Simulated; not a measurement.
# SbNi2Li3Cl6, PBEsol +U: a self-consistent calculation at fixed positions

Program: an electronic-structure code (development build), plane waves with its own PAW datasets. The cell is a known structure type with other elements put in, then strained and with its atoms displaced. It was generated, and needn't be a real material.

## Input

Lengths are in Å, energies in eV and positions fractional. Keys for the starting density, mixing and convergence are left out.

```yaml
crystal:
  lattice:
    - [3.194862, 5.52665, 0.002176]
    - [3.195875, -5.527236, -0.000213]
    - [2.141539, -0.00149, -5.981044]
  atoms:
    - { symbol: Sb, position: [0.982099, 0.046058, 0.986281] }
    - { symbol: Ni, position: [0.355732, 0.720087, 0.955017], spin: 2.0 }
    - { symbol: Ni, position: [0.692816, 0.380459, 0.947673], spin: 2.0 }
    - { symbol: Li, position: [0.172265, 0.839764, 0.502667] }
    - { symbol: Li, position: [0.843975, 0.163299, 0.510964] }
    - { symbol: Li, position: [0.430857, 0.470982, 0.556487] }
    - { symbol: Cl, position: [0.786385, 0.78494, 0.751461] }
    - { symbol: Cl, position: [0.245523, 0.229282, 0.199637] }
    - { symbol: Cl, position: [0.369766, 0.048986, 0.789443] }
    - { symbol: Cl, position: [0.924043, 0.625534, 0.237853] }
    - { symbol: Cl, position: [0.621507, 0.96081, 0.217859] }
    - { symbol: Cl, position: [0.101249, 0.405376, 0.809194] }
kpoints:
  mp_grid: { grid: [4, 4, 3], shift: [0.5, 0.5, 0.5] }
magnetization:
  spin_polarized: true
scf:
  occupations: { method: fermi_dirac }
  lower_state_search: "off"
hamiltonian:
  pseudopotentials: { kind: paw }
  xc: pbesol
  hubbard:
    projectors: all-electron-ortho-atomic
    sites: [{ species: Ni, l: d, u_eff: 1.18 }]
basis:
  ecutwfc: 420
```

## Result

- Free energy: -24993.1832 eV per cell, -2082.7653 eV per atom (its zero depends on the PAW datasets)
- Energy extrapolated to zero smearing: -24993.1578 eV per cell
- Valence electrons: 102
- k-points at the start of the run: 24
- Spin: collinear, with every site's spin moment under 0.01 μB

Electrons near each atom are the smooth valence density's integral over a sphere (radii in Å: Sb 1.40, Ni 1.38, Li 1.40, Cl 1.28). The spheres may overlap, only waves up to 11 Å⁻¹ are summed, and the values aren't ionic charges.

| Atom | Electrons |
|---|---|
| Sb 1 | 13.83 |
| Ni 2 | 17.64 |
| Ni 3 | 17.37 |
| Li 4 | 2.56 |
| Li 5 | 2.49 |
| Li 6 | 2.62 |
| Cl 7 | 6.34 |
| Cl 8 | 6.33 |
| Cl 9 | 6.38 |
| Cl 10 | 6.21 |
| Cl 11 | 6.35 |
| Cl 12 | 6.64 |

Long-wave Fourier components of the smooth valence density, as its integral over the cell times exp(-iG·r), in electrons:

| h k l | d, Å | Re | Im |
|---|---|---|---|
| 0 0 1 | 5.982 | 44.4 | 12.0 |
| 1 -1 0 | 5.527 | -3.35 | 1.43 |
| 0 1 0 | 5.285 | 0.98 | 1.53 |
| 1 0 0 | 5.285 | -0.40 | 1.69 |
| 0 1 1 | 4.713 | -3.66 | -4.84 |
| 1 0 1 | 4.712 | -2.07 | -2.19 |
| 1 -1 -1 | 4.060 | -5.20 | 4.71 |
| 1 -1 1 | 4.059 | -5.88 | -0.29 |
| 1 0 -1 | 3.483 | -4.77 | 5.16 |
| 0 1 -1 | 3.482 | -2.17 | 3.83 |
| 1 1 1 | 3.147 | 29.6 | -5.20 |
| 1 -2 0 | 3.142 | 23.8 | 18.4 |
| 2 -1 0 | 3.142 | 31.2 | 3.44 |
| 0 1 2 | 3.013 | -4.78 | -6.85 |

This state isn't known to be the ground state.
